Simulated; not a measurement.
# Pt4Ga4Er4, PBE +U: a self-consistent calculation at fixed positions

Program: an electronic-structure code (development build), plane waves with its own PAW datasets. The cell is a known structure type with other elements put in, at an estimated volume. It was generated, and needn't be a real material.

## Input

Lengths are in Å, energies in eV and positions fractional. Keys for the starting density, mixing and convergence are left out.

```yaml
crystal:
  lattice:
    - [7.166628, 0.0, 0.0]
    - [0.0, 4.470792, 0.0]
    - [0.0, 0.0, 7.173822]
  atoms:
    - { symbol: Pt, position: [0.803, 0.25, 0.608] }
    - { symbol: Pt, position: [0.697, 0.75, 0.108] }
    - { symbol: Pt, position: [0.303, 0.25, 0.892] }
    - { symbol: Pt, position: [0.197, 0.75, 0.392] }
    - { symbol: Ga, position: [0.169, 0.25, 0.576] }
    - { symbol: Ga, position: [0.331, 0.75, 0.076] }
    - { symbol: Ga, position: [0.669, 0.25, 0.924] }
    - { symbol: Ga, position: [0.831, 0.75, 0.424] }
    - { symbol: Er, position: [0.014, 0.25, 0.183] }
    - { symbol: Er, position: [0.486, 0.75, 0.683] }
    - { symbol: Er, position: [0.514, 0.25, 0.317] }
    - { symbol: Er, position: [0.986, 0.75, 0.817] }
kpoints:
  mp_grid: { grid: [3, 4, 3], shift: [0.0, 0.0, 0.0] }
magnetization:
  spin_polarized: false
scf:
  occupations: { method: fermi_dirac }
hamiltonian:
  pseudopotentials: { kind: paw }
  xc: pbe
  hubbard:
    projectors: all-electron-ortho-atomic
    sites: [{ species: Pt, l: d, u_eff: 3.3 }]
basis:
  ecutwfc: 420
```

## Result

- Free energy: -113574.7198 eV per cell, -9464.5600 eV per atom (its zero depends on the PAW datasets)
- Energy extrapolated to zero smearing: -113573.6058 eV per cell
- Valence electrons: 212
- k-points at the start of the run: 12
- Spin: not polarised

Electrons near each atom are the smooth valence density's integral over a sphere (radii in Å: Pt 1.40, Ga 1.40, Er 1.40). The spheres may overlap, only waves up to 11 Å⁻¹ are summed, and the values aren't ionic charges.

| Atom | Electrons |
|---|---|
| Pt 1 | 17.23 |
| Pt 2 | 17.23 |
| Pt 3 | 17.23 |
| Pt 4 | 17.23 |
| Ga 5 | 12.28 |
| Ga 6 | 12.28 |
| Ga 7 | 12.28 |
| Ga 8 | 12.28 |
| Er 9 | 20.07 |
| Er 10 | 20.07 |
| Er 11 | 20.07 |
| Er 12 | 20.07 |

Eigenvalues of the Hubbard occupation matrices (for one spin):

- Pt 1 5d: 0.89 0.90 0.91 0.93 0.93
- Pt 2 5d: 0.89 0.90 0.91 0.93 0.93
- Pt 3 5d: 0.89 0.90 0.91 0.93 0.93
- Pt 4 5d: 0.89 0.90 0.91 0.93 0.93

Long-wave Fourier components of the smooth valence density, as its integral over the cell times exp(-iG·r), in electrons:

| h k l | d, Å | Re | Im |
|---|---|---|---|
| 1 0 1 | 5.070 | -4.55 | 0.00 |
| 1 0 -1 | 5.070 | -4.55 | 0.00 |
| 0 1 1 | 3.794 | -8.91 | 0.00 |
| 0 1 -1 | 3.794 | 8.91 | 0.00 |
| 0 0 2 | 3.587 | -9.47 | 0.00 |
| 2 0 0 | 3.583 | 2.74 | 0.00 |
| 1 1 1 | 3.353 | -7.76 | 0.00 |
| 1 1 -1 | 3.353 | -7.76 | 0.00 |
| 1 -1 1 | 3.353 | 7.76 | 0.00 |
| 1 -1 -1 | 3.353 | 7.76 | 0.00 |
| 1 0 2 | 3.208 | 12.1 | 0.00 |
| 1 0 -2 | 3.208 | -12.1 | 0.00 |
| 2 0 1 | 3.206 | -13.0 | 0.00 |
| 2 0 -1 | 3.206 | 13.0 | 0.00 |

This state isn't known to be the ground state.
